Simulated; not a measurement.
# Rb2Cu2Nb2S6Se, r2SCAN: a self-consistent calculation at fixed positions

Program: an electronic-structure code (development build), plane waves with its own PAW datasets. The cell is a crystal's, with a point defect. It was generated, and needn't be a real material.

## Input

Lengths are in Å, energies in eV and positions fractional. Keys for the starting density, mixing and convergence are left out.

```yaml
crystal:
  lattice:
    - [4.025842, 0.036832, 0.018691]
    - [1.94612, -7.198154, 0.113782]
    - [-0.048228, 0.148575, -10.696267]
  atoms:
    - { symbol: Rb, position: [0.731118, 0.530087, 0.744131] }
    - { symbol: Rb, position: [0.254423, 0.488644, 0.247948] }
    - { symbol: Cu, position: [0.444722, 0.069182, 0.745555] }
    - { symbol: Cu, position: [0.541281, 0.926586, 0.241367] }
    - { symbol: Nb, position: [0.006272, 0.997391, 0.999662] }
    - { symbol: Nb, position: [0.005845, 0.00625, 0.497857] }
    - { symbol: S, position: [0.064157, 0.879266, 0.748359] }
    - { symbol: S, position: [0.938269, 0.102663, 0.244972] }
    - { symbol: S, position: [0.371999, 0.248543, 0.942882] }
    - { symbol: S, position: [0.62337, 0.756994, 0.443671] }
    - { symbol: S, position: [0.642406, 0.751448, 0.051857] }
    - { symbol: S, position: [0.390293, 0.24389, 0.556398] }
    - { symbol: Se, position: [0.154309, 0.611615, 0.523146] }
kpoints:
  mp_grid: { grid: [5, 3, 2], shift: [0.0, 0.5, 0.5] }
magnetization:
  spin_polarized: false
scf:
  occupations: { method: fermi_dirac }
  lower_state_search: "off"
hamiltonian:
  pseudopotentials: { kind: paw }
  xc: r2scan
basis:
  ecutwfc: 500
```

## Result

- Free energy: -39866.0684 eV per cell, -3066.6206 eV per atom (its zero depends on the PAW datasets)
- Energy extrapolated to zero smearing: -39865.9318 eV per cell
- Valence electrons: 134
- k-points at the start of the run: 15
- Spin: not polarised

Electrons near each atom are the smooth valence density's integral over a sphere (radii in Å: Rb 1.40, Cu 1.40, Nb 1.40, S 1.32, Se 1.40). The spheres may overlap, only waves up to 11 Å⁻¹ are summed, and the values aren't ionic charges.

| Atom | Electrons |
|---|---|
| Rb 1 | 7.49 |
| Rb 2 | 7.48 |
| Cu 3 | 18.44 |
| Cu 4 | 18.51 |
| Nb 5 | 10.75 |
| Nb 6 | 10.89 |
| S 7 | 5.32 |
| S 8 | 5.34 |
| S 9 | 5.22 |
| S 10 | 5.40 |
| S 11 | 5.26 |
| S 12 | 5.30 |
| Se 13 | 15.10 |

Long-wave Fourier components of the smooth valence density, as its integral over the cell times exp(-iG·r), in electrons:

| h k l | d, Å | Re | Im |
|---|---|---|---|
| 0 0 1 | 10.693 | -14.8 | 2.33 |
| 0 1 0 | 7.213 | 37.1 | 11.0 |
| 0 1 -1 | 6.061 | -1.23 | -6.29 |
| 0 1 1 | 5.902 | 23.5 | -9.73 |
| 0 0 2 | 5.346 | -9.23 | -7.34 |
| 0 1 -2 | 4.355 | -18.1 | 5.54 |
| 0 1 2 | 4.238 | -12.8 | 7.49 |
| 1 0 0 | 3.896 | -11.0 | -12.0 |
| 1 1 0 | 3.859 | -17.9 | 10.7 |
| 1 0 -1 | 3.662 | -13.3 | 9.56 |
| 1 0 1 | 3.659 | -0.17 | 10.8 |
| 1 1 -1 | 3.649 | -0.73 | -11.2 |
| 1 1 1 | 3.610 | -3.27 | -11.9 |
| 0 2 0 | 3.607 | 34.4 | -12.7 |

This state isn't known to be the ground state.
